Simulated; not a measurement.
# Bi2Cd2Br2Cr4, PBE: a self-consistent calculation at fixed positions

Program: an electronic-structure code (development build), plane waves with its own PAW datasets. The cell is a known structure type with other elements put in, then strained and with its atoms displaced. It was generated, and needn't be a real material.

## Input

Lengths are in Å, energies in eV and positions fractional. Keys for the starting density, mixing and convergence are left out.

```yaml
crystal:
  lattice:
    - [-0.092229, 3.942807, 0.017747]
    - [6.478066, -2.121661, -0.325711]
    - [0.620261, -0.046592, -9.33007]
  atoms:
    - { symbol: Bi, position: [0.284399, 0.576044, 0.311217] }
    - { symbol: Bi, position: [0.721178, 0.422235, 0.691045] }
    - { symbol: Cd, position: [0.970996, 0.986066, 0.491212] }
    - { symbol: Cd, position: [0.029665, 0.00971, 0.003393] }
    - { symbol: Br, position: [0.369723, 0.720578, 0.92876] }
    - { symbol: Br, position: [0.573213, 0.275678, 0.076568] }
    - { symbol: Cr, position: [0.918866, 0.860314, 0.257078] }
    - { symbol: Cr, position: [0.09817, 0.163486, 0.760569] }
    - { symbol: Cr, position: [0.343874, 0.71721, 0.553581] }
    - { symbol: Cr, position: [0.597296, 0.288328, 0.434846] }
kpoints:
  mp_grid: { grid: [5, 3, 2], shift: [0.5, 0.5, 0.0] }
magnetization:
  spin_polarized: false
scf:
  occupations: { method: fermi_dirac }
  lower_state_search: "off"
hamiltonian:
  pseudopotentials: { kind: paw }
  xc: pbe
basis:
  ecutwfc: 420
```

## Result

- Free energy: -60365.9833 eV per cell, -6036.5983 eV per atom (its zero depends on the PAW datasets)
- Energy extrapolated to zero smearing: -60365.5486 eV per cell
- Valence electrons: 140
- k-points at the start of the run: 16
- Spin: not polarised

Electrons near each atom are the smooth valence density's integral over a sphere (radii in Å: Bi 1.40, Cd 1.40, Br 1.40, Cr 1.40). The spheres may overlap, only waves up to 11 Å⁻¹ are summed, and the values aren't ionic charges.

| Atom | Electrons |
|---|---|
| Bi 1 | 13.05 |
| Bi 2 | 13.04 |
| Cd 3 | 19.04 |
| Cd 4 | 19.04 |
| Br 5 | 6.00 |
| Br 6 | 6.07 |
| Cr 7 | 13.23 |
| Cr 8 | 13.21 |
| Cr 9 | 13.11 |
| Cr 10 | 13.02 |

Long-wave Fourier components of the smooth valence density, as its integral over the cell times exp(-iG·r), in electrons:

| h k l | d, Å | Re | Im |
|---|---|---|---|
| 0 0 1 | 9.288 | -23.3 | -2.48 |
| 0 1 0 | 6.392 | 20.4 | -0.62 |
| 0 1 1 | 5.573 | 28.3 | -6.60 |
| 0 1 -1 | 5.003 | -5.57 | -1.49 |
| 0 0 2 | 4.644 | 16.8 | 5.02 |
| 0 1 2 | 3.981 | 28.7 | 4.50 |
| 1 -1 0 | 3.814 | 30.0 | -2.83 |
| 1 0 0 | 3.717 | 23.2 | -4.82 |
| 1 -1 -1 | 3.579 | 9.70 | 1.54 |
| 0 1 -2 | 3.567 | 23.7 | 1.07 |
| 1 0 1 | 3.485 | 10.7 | -3.76 |
| 1 -1 1 | 3.480 | 8.83 | -4.53 |
| 1 0 -1 | 3.418 | 7.92 | -4.59 |
| 0 2 0 | 3.196 | 7.26 | 2.28 |

This state isn't known to be the ground state.
